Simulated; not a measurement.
# Cl6B2, HSE06: a self-consistent calculation at fixed positions

Program: an electronic-structure code (development build), plane waves with its own PAW datasets. The cell is strained, with displaced atoms. It was generated, and needn't be a real material.

## Input

Lengths are in Å, energies in eV and positions fractional. Keys for the starting density, mixing and convergence are left out.

```yaml
crystal:
  lattice:
    - [3.125429, 5.258797, -0.189368]
    - [-3.000256, 5.186528, -0.165083]
    - [-0.026162, -0.220461, 6.624334]
  atoms:
    - { symbol: Cl, position: [0.044608, 0.35879, 0.199296] }
    - { symbol: Cl, position: [0.671421, 0.381313, 0.753672] }
    - { symbol: Cl, position: [0.620515, 0.009882, 0.25582] }
    - { symbol: Cl, position: [0.96495, 0.63321, 0.713646] }
    - { symbol: Cl, position: [0.346086, 0.626914, 0.231447] }
    - { symbol: Cl, position: [0.388098, 0.973771, 0.764001] }
    - { symbol: B, position: [0.317661, 0.349445, 0.240952] }
    - { symbol: B, position: [0.647511, 0.673154, 0.770551] }
kpoints:
  mp_grid: { grid: [2, 2, 2], shift: [0, 0, 0] }
magnetization:
  spin_polarized: false
scf:
  occupations: { method: fermi_dirac }
hamiltonian:
  pseudopotentials: { kind: paw }
  xc: hse06
basis:
  ecutwfc: 420
```

## Result

The hybrid ran on the mesh above. Its free energy and density were then corrected to a 4×4×3 mesh, by adding the change that a PBE run showed between the two meshes.

- Free energy: -6799.5944 eV per cell, -849.9493 eV per atom (its zero depends on the PAW datasets)
- Valence electrons: 48
- k-points at the start of the run: 8
- Spin: not polarised

Electrons near each atom are the smooth valence density's integral over a sphere (radii in Å: Cl 1.28, B 1.15). The spheres may overlap, only waves up to 11 Å⁻¹ are summed, and the values aren't ionic charges.

| Atom | Electrons |
|---|---|
| Cl 1 | 6.44 |
| Cl 2 | 6.42 |
| Cl 3 | 6.21 |
| Cl 4 | 6.27 |
| Cl 5 | 6.34 |
| Cl 6 | 6.36 |
| B 7 | 3.32 |
| B 8 | 3.41 |

Long-wave Fourier components of the smooth valence density, as its integral over the cell times exp(-iG·r), in electrons:

| h k l | d, Å | Re | Im |
|---|---|---|---|
| 0 0 1 | 6.613 | 2.09 | 0.16 |
| 1 0 0 | 5.335 | -5.44 | 0.04 |
| 0 1 0 | 5.227 | -6.27 | 0.84 |
| 1 1 0 | 5.213 | -7.68 | -0.96 |
| 1 0 -1 | 4.236 | 6.85 | -1.67 |
| 1 1 -1 | 4.234 | -7.52 | -2.01 |
| 0 1 -1 | 4.158 | 3.89 | -1.08 |
| 1 0 1 | 4.073 | -7.37 | -1.20 |
| 0 1 1 | 4.046 | -5.03 | -1.87 |
| 1 1 1 | 3.967 | 7.20 | -1.79 |
| 0 0 2 | 3.307 | -25.0 | -3.61 |
| 1 -1 0 | 3.062 | -8.24 | 1.11 |
| 2 1 0 | 3.053 | -6.44 | 0.91 |
| 1 2 0 | 2.993 | -7.06 | 0.34 |

This state isn't known to be the ground state.
